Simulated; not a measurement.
# GeI4, PBEsol: a self-consistent calculation at fixed positions

Program: an electronic-structure code (development build), plane waves with its own PAW datasets. The cell is a crystal's, with a point defect. It was generated, and needn't be a real material.

## Input

Lengths are in Å, energies in eV and positions fractional. Keys for the starting density, mixing and convergence are left out.

```yaml
crystal:
  lattice:
    - [6.319709, 3.638601, -0.023066]
    - [-2.124782, 3.670145, -0.00031]
    - [-0.018706, -0.011388, 6.964919]
  atoms:
    - { symbol: Ge, position: [0.501343, 0.477053, 0.003673] }
    - { symbol: I, position: [0.190025, 0.487391, 0.248157] }
    - { symbol: I, position: [0.665406, 0.925812, 0.278284] }
    - { symbol: I, position: [0.33797, 0.038998, 0.750863] }
    - { symbol: I, position: [0.899081, 0.477084, 0.790323] }
kpoints:
  mp_grid: { grid: [3, 4, 3], shift: [0.5, 0.5, 0.0] }
magnetization:
  spin_polarized: false
scf:
  occupations: { method: fermi_dirac }
  lower_state_search: "off"
hamiltonian:
  pseudopotentials: { kind: paw }
  xc: pbesol
basis:
  ecutwfc: 420
```

## Result

- Free energy: -33982.1967 eV per cell, -6796.4393 eV per atom (its zero depends on the PAW datasets)
- Energy extrapolated to zero smearing: -33982.0639 eV per cell
- Valence electrons: 82
- k-points at the start of the run: 18
- Spin: not polarised

Electrons near each atom are the smooth valence density's integral over a sphere (radii in Å: Ge 1.40, I 1.40). The spheres may overlap, only waves up to 11 Å⁻¹ are summed, and the values aren't ionic charges.

| Atom | Electrons |
|---|---|
| Ge 1 | 12.41 |
| I 2 | 14.94 |
| I 3 | 14.96 |
| I 4 | 14.97 |
| I 5 | 14.92 |

Long-wave Fourier components of the smooth valence density, as its integral over the cell times exp(-iG·r), in electrons:

| h k l | d, Å | Re | Im |
|---|---|---|---|
| 1 0 0 | 7.292 | -10.6 | -4.87 |
| 0 0 1 | 6.965 | 14.1 | -0.58 |
| 1 0 -1 | 5.053 | -10.3 | -5.79 |
| 1 0 1 | 5.021 | -5.04 | 5.44 |
| 0 1 0 | 4.241 | -12.5 | -1.79 |
| 1 -1 0 | 3.670 | -7.65 | 4.59 |
| 1 1 0 | 3.662 | -21.3 | 1.88 |
| 2 0 0 | 3.646 | -5.44 | 3.26 |
| 0 1 -1 | 3.622 | -23.8 | -4.59 |
| 0 1 1 | 3.622 | -6.47 | -1.13 |
| 0 0 2 | 3.482 | -32.9 | 8.79 |
| 1 -1 -1 | 3.251 | -28.4 | 4.23 |
| 1 1 -1 | 3.246 | -20.7 | 0.21 |
| 1 -1 1 | 3.243 | 43.4 | -13.4 |

This state isn't known to be the ground state.
